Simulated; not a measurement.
# Sn3Ir3Tm2Dy, RPBE: a self-consistent calculation at fixed positions

Program: an electronic-structure code (development build), plane waves with its own PAW datasets. The cell is a crystal's, with a point defect. It was generated, and needn't be a real material.

## Input

Lengths are in Å, energies in eV and positions fractional. Keys for the starting density, mixing and convergence are left out.

```yaml
crystal:
  lattice:
    - [3.681585, 6.553763, -0.038782]
    - [-3.63427, 6.526446, 0.035076]
    - [-0.03616, -0.001047, 3.764186]
  atoms:
    - { symbol: Sn, position: [0.787994, 0.206561, 0.45915] }
    - { symbol: Sn, position: [0.263035, 0.960169, 0.459092] }
    - { symbol: Sn, position: [0.021253, 0.718882, 0.524638] }
    - { symbol: Ir, position: [0.345059, 0.334926, 0.516129] }
    - { symbol: Ir, position: [0.666136, 0.71375, 0.54026] }
    - { symbol: Tm, position: [0.381309, 0.588879, 0.137564] }
    - { symbol: Dy, position: [0.573819, 0.001354, 0.061496] }
    - { symbol: Tm, position: [0.983873, 0.418587, 0.003215] }
    - { symbol: Ir, position: [0.012497, 0.945162, 0.064937] }
kpoints:
  mp_grid: { grid: [3, 3, 5], shift: [0.5, 0.0, 0.5] }
magnetization:
  spin_polarized: false
scf:
  occupations: { method: fermi_dirac }
  lower_state_search: "off"
hamiltonian:
  pseudopotentials: { kind: paw }
  xc: rpbe
basis:
  ecutwfc: 420
```

## Result

- Free energy: -90405.1607 eV per cell, -10045.0179 eV per atom (its zero depends on the PAW datasets)
- Energy extrapolated to zero smearing: -90404.4435 eV per cell
- Valence electrons: 159
- k-points at the start of the run: 23
- Spin: not polarised

Electrons near each atom are the smooth valence density's integral over a sphere (radii in Å: Sn 1.40, Ir 1.40, Tm 1.40, Dy 1.40). The spheres may overlap, only waves up to 11 Å⁻¹ are summed, and the values aren't ionic charges.

| Atom | Electrons |
|---|---|
| Sn 1 | 12.57 |
| Sn 2 | 12.62 |
| Sn 3 | 12.84 |
| Ir 4 | 16.14 |
| Ir 5 | 16.15 |
| Tm 6 | 21.30 |
| Dy 7 | 18.22 |
| Tm 8 | 20.97 |
| Ir 9 | 16.63 |

Long-wave Fourier components of the smooth valence density, as its integral over the cell times exp(-iG·r), in electrons:

| h k l | d, Å | Re | Im |
|---|---|---|---|
| 1 1 0 | 6.540 | -1.81 | 7.91 |
| 1 0 0 | 6.404 | 2.40 | -6.62 |
| 0 1 0 | 6.364 | -2.25 | 10.7 |
| 0 0 1 | 3.764 | 1.77 | -23.4 |
| 2 1 0 | 3.757 | 13.1 | -22.5 |
| 1 2 0 | 3.733 | 7.54 | 7.70 |
| 1 -1 0 | 3.657 | -4.90 | 14.8 |
| 2 2 0 | 3.270 | 23.8 | 15.4 |
| 1 0 -1 | 3.270 | 16.8 | -7.77 |
| 0 1 1 | 3.264 | 0.78 | -4.86 |
| 1 1 -1 | 3.263 | -4.55 | 14.5 |
| 1 1 1 | 3.261 | 1.49 | -19.3 |
| 1 0 1 | 3.220 | 0.83 | 8.45 |
| 0 1 -1 | 3.216 | -5.96 | -0.14 |

This state isn't known to be the ground state.
